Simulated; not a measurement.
# NiMg15S16, PBE: a self-consistent calculation at fixed positions

Program: an electronic-structure code (development build), plane waves with its own PAW datasets. The cell is a crystal's, with a point defect. It was generated, and needn't be a real material.

## Input

Lengths are in Å, energies in eV and positions fractional. Keys for the starting density, mixing and convergence are left out.

```yaml
crystal:
  lattice:
    - [-5.20228492, 5.20228492, 5.20228492]
    - [5.20228492, -5.20228492, 5.20228492]
    - [5.20228492, 5.20228492, -5.20228492]
  atoms:
    - { symbol: Ni, position: [0.0, 0.0, 0.0], spin: 2.0 }
    - { symbol: Mg, position: [0.0, 0.25, 0.75] }
    - { symbol: Mg, position: [0.0, 0.5, 0.5] }
    - { symbol: Mg, position: [0.0, 0.75, 0.25] }
    - { symbol: Mg, position: [0.25, 0.0, 0.75] }
    - { symbol: Mg, position: [0.25, 0.25, 0.5] }
    - { symbol: Mg, position: [0.25, 0.5, 0.25] }
    - { symbol: Mg, position: [0.25, 0.75, 0.0] }
    - { symbol: Mg, position: [0.5, 0.0, 0.5] }
    - { symbol: Mg, position: [0.5, 0.25, 0.25] }
    - { symbol: Mg, position: [0.5, 0.5, 0.0] }
    - { symbol: Mg, position: [0.5, 0.75, 0.75] }
    - { symbol: Mg, position: [0.75, 0.0, 0.25] }
    - { symbol: Mg, position: [0.75, 0.25, 0.0] }
    - { symbol: Mg, position: [0.75, 0.5, 0.75] }
    - { symbol: Mg, position: [0.75, 0.75, 0.5] }
    - { symbol: S, position: [0.5, 0.5, 0.5] }
    - { symbol: S, position: [0.5, 0.75, 0.25] }
    - { symbol: S, position: [0.5, 0.0, 0.0] }
    - { symbol: S, position: [0.5, 0.25, 0.75] }
    - { symbol: S, position: [0.75, 0.5, 0.25] }
    - { symbol: S, position: [0.742680747, 0.742680747, 0.0] }
    - { symbol: S, position: [0.742680747, 0.0, 0.742680747] }
    - { symbol: S, position: [0.75, 0.25, 0.5] }
    - { symbol: S, position: [0.0, 0.5, 0.0] }
    - { symbol: S, position: [0.0, 0.742680747, 0.742680747] }
    - { symbol: S, position: [0.0, 0.0, 0.5] }
    - { symbol: S, position: [0.0, 0.257319253, 0.257319253] }
    - { symbol: S, position: [0.25, 0.5, 0.75] }
    - { symbol: S, position: [0.25, 0.75, 0.5] }
    - { symbol: S, position: [0.257319253, 0.0, 0.257319253] }
    - { symbol: S, position: [0.257319253, 0.257319253, 0.0] }
kpoints:
  mp_grid: { grid: [3, 3, 3], shift: [0.0, 0.0, 0.0] }
magnetization:
  spin_polarized: true
scf:
  occupations: { method: fermi_dirac, width: 0.0568 }
hamiltonian:
  pseudopotentials: { kind: paw }
  xc: pbe
basis:
  ecutwfc: 420
```

## Result

- Free energy: -49172.2713 eV per cell, -1536.6335 eV per atom (its zero depends on the PAW datasets)
- Energy extrapolated to zero smearing: -49172.2712 eV per cell
- Valence electrons: 264
- k-points at the start of the run: 4
- Spin: collinear

Electrons near each atom are the smooth valence density's integral over a sphere (radii in Å: Ni 1.38, Mg 1.40, S 1.32). The spheres may overlap, only waves up to 11 Å⁻¹ are summed, and the values aren't ionic charges. The spin moments are the program's own, from other spheres that don't overlap.

| Atom | Electrons | Spin moment, μB |
|---|---|---|
| Ni 1 | 16.91 | 1.38 |
| Mg 2 | 8.95 | 0.00 |
| Mg 3 | 9.00 | 0.01 |
| Mg 4 | 8.95 | 0.00 |
| Mg 5 | 8.95 | 0.00 |
| Mg 6 | 8.95 | 0.00 |
| Mg 7 | 8.95 | 0.00 |
| Mg 8 | 8.95 | 0.00 |
| Mg 9 | 9.00 | 0.01 |
| Mg 10 | 8.95 | 0.00 |
| Mg 11 | 9.00 | 0.01 |
| Mg 12 | 8.95 | 0.00 |
| Mg 13 | 8.95 | 0.00 |
| Mg 14 | 8.95 | 0.00 |
| Mg 15 | 8.95 | 0.00 |
| Mg 16 | 8.95 | 0.00 |
| S 17 | 5.48 | 0.00 |
| S 18 | 5.48 | 0.01 |
| S 19 | 5.48 | 0.00 |
| S 20 | 5.48 | 0.01 |
| S 21 | 5.48 | 0.01 |
| S 22 | 5.44 | 0.06 |
| S 23 | 5.44 | 0.06 |
| S 24 | 5.48 | 0.01 |
| S 25 | 5.48 | 0.00 |
| S 26 | 5.44 | 0.06 |
| S 27 | 5.48 | 0.00 |
| S 28 | 5.44 | 0.06 |
| S 29 | 5.48 | 0.01 |
| S 30 | 5.48 | 0.01 |
| S 31 | 5.44 | 0.06 |
| S 32 | 5.44 | 0.06 |

Long-wave Fourier components of the smooth valence density, as its integral over the cell times exp(-iG·r), in electrons:

| h k l | d, Å | Re | Im |
|---|---|---|---|
| 0 0 1 | 7.357 | 6.80 | 0.00 |
| 0 1 0 | 7.357 | 6.80 | 0.00 |
| 0 1 -1 | 7.357 | 6.80 | 0.00 |
| 1 0 0 | 7.357 | 6.80 | 0.00 |
| 1 0 -1 | 7.357 | 6.80 | 0.00 |
| 1 -1 0 | 7.357 | 6.80 | 0.00 |
| 1 1 -1 | 5.202 | 7.57 | 0.00 |
| 1 -1 1 | 5.202 | 7.57 | 0.00 |
| 1 -1 -1 | 5.202 | 7.57 | 0.00 |
| 0 1 1 | 4.248 | 6.58 | 0.00 |
| 0 1 -2 | 4.248 | 6.58 | 0.00 |
| 0 2 -1 | 4.248 | 6.58 | 0.00 |
| 1 0 1 | 4.248 | 6.58 | 0.00 |
| 1 0 -2 | 4.248 | 6.58 | 0.00 |

This state isn't known to be the ground state.
